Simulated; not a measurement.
# Cs2Cl6Tl2, r2SCAN: a self-consistent calculation at fixed positions

Program: an electronic-structure code (development build), plane waves with its own PAW datasets. The cell is a known structure type with other elements put in, at an estimated volume, with no exact symmetry. It was generated, and needn't be a real material.

## Input

Lengths are in Å, energies in eV and positions fractional. Keys for the starting density, mixing and convergence are left out.

```yaml
crystal:
  lattice:
    - [7.80247383, 0.14681479, -0.09574803]
    - [-3.77409214, 6.7096231, 0.02351849]
    - [-0.0819236, -0.02406297, 6.87606575]
  atoms:
    - { symbol: Cs, position: [0.649818, 0.290757, 0.243096] }
    - { symbol: Cs, position: [0.30937, 0.657478, 0.754274] }
    - { symbol: Cl, position: [0.163062, 0.831122, 0.262269] }
    - { symbol: Cl, position: [0.321784, 0.171274, 0.744136] }
    - { symbol: Cl, position: [0.148332, 0.331549, 0.25289] }
    - { symbol: Cl, position: [0.841796, 0.155584, 0.745351] }
    - { symbol: Cl, position: [0.673385, 0.833436, 0.228217] }
    - { symbol: Cl, position: [0.855333, 0.653517, 0.759385] }
    - { symbol: Tl, position: [0.010294, 0.996378, 0.000585] }
    - { symbol: Tl, position: [0.997249, 0.002046, 0.478954] }
kpoints:
  mp_grid: { grid: [3, 3, 3], shift: [0.0, 0.0, 0.0] }
magnetization:
  spin_polarized: false
scf:
  occupations: { method: fermi_dirac }
  lower_state_search: "off"
hamiltonian:
  pseudopotentials: { kind: paw }
  xc: r2scan
basis:
  ecutwfc: 500
```

## Result

- Free energy: -40804.2481 eV per cell, -4080.4248 eV per atom (its zero depends on the PAW datasets)
- Energy extrapolated to zero smearing: -40804.1451 eV per cell
- Valence electrons: 86
- k-points at the start of the run: 14
- Spin: not polarised

Electrons near each atom are the smooth valence density's integral over a sphere (radii in Å: Cs 1.40, Cl 1.28, Tl 1.40). The spheres may overlap, only waves up to 11 Å⁻¹ are summed, and the values aren't ionic charges.

| Atom | Electrons |
|---|---|
| Cs 1 | 6.66 |
| Cs 2 | 6.66 |
| Cl 3 | 6.18 |
| Cl 4 | 6.17 |
| Cl 5 | 6.17 |
| Cl 6 | 6.17 |
| Cl 7 | 6.17 |
| Cl 8 | 6.15 |
| Tl 9 | 11.16 |
| Tl 10 | 11.16 |

Long-wave Fourier components of the smooth valence density, as its integral over the cell times exp(-iG·r), in electrons:

| h k l | d, Å | Re | Im |
|---|---|---|---|
| 0 0 1 | 6.874 | 0.80 | -1.37 |
| 1 0 0 | 6.871 | 24.3 | -1.62 |
| 0 1 0 | 6.779 | 22.7 | -0.91 |
| 1 -1 0 | 6.652 | 19.6 | -0.11 |
| 1 0 -1 | 4.920 | -2.13 | 0.35 |
| 0 1 -1 | 4.843 | 0.35 | 4.33 |
| 1 -1 -1 | 4.822 | -0.23 | 0.17 |
| 0 1 1 | 4.812 | -0.76 | -1.98 |
| 1 0 1 | 4.801 | 0.95 | 0.98 |
| 1 -1 1 | 4.740 | 1.11 | -1.36 |
| 1 1 0 | 3.975 | 16.6 | 2.23 |
| 2 -1 0 | 3.898 | 16.3 | -0.46 |
| 1 -2 0 | 3.848 | 16.4 | 0.04 |
| 1 1 -1 | 3.468 | -1.00 | 0.69 |

This state isn't known to be the ground state.
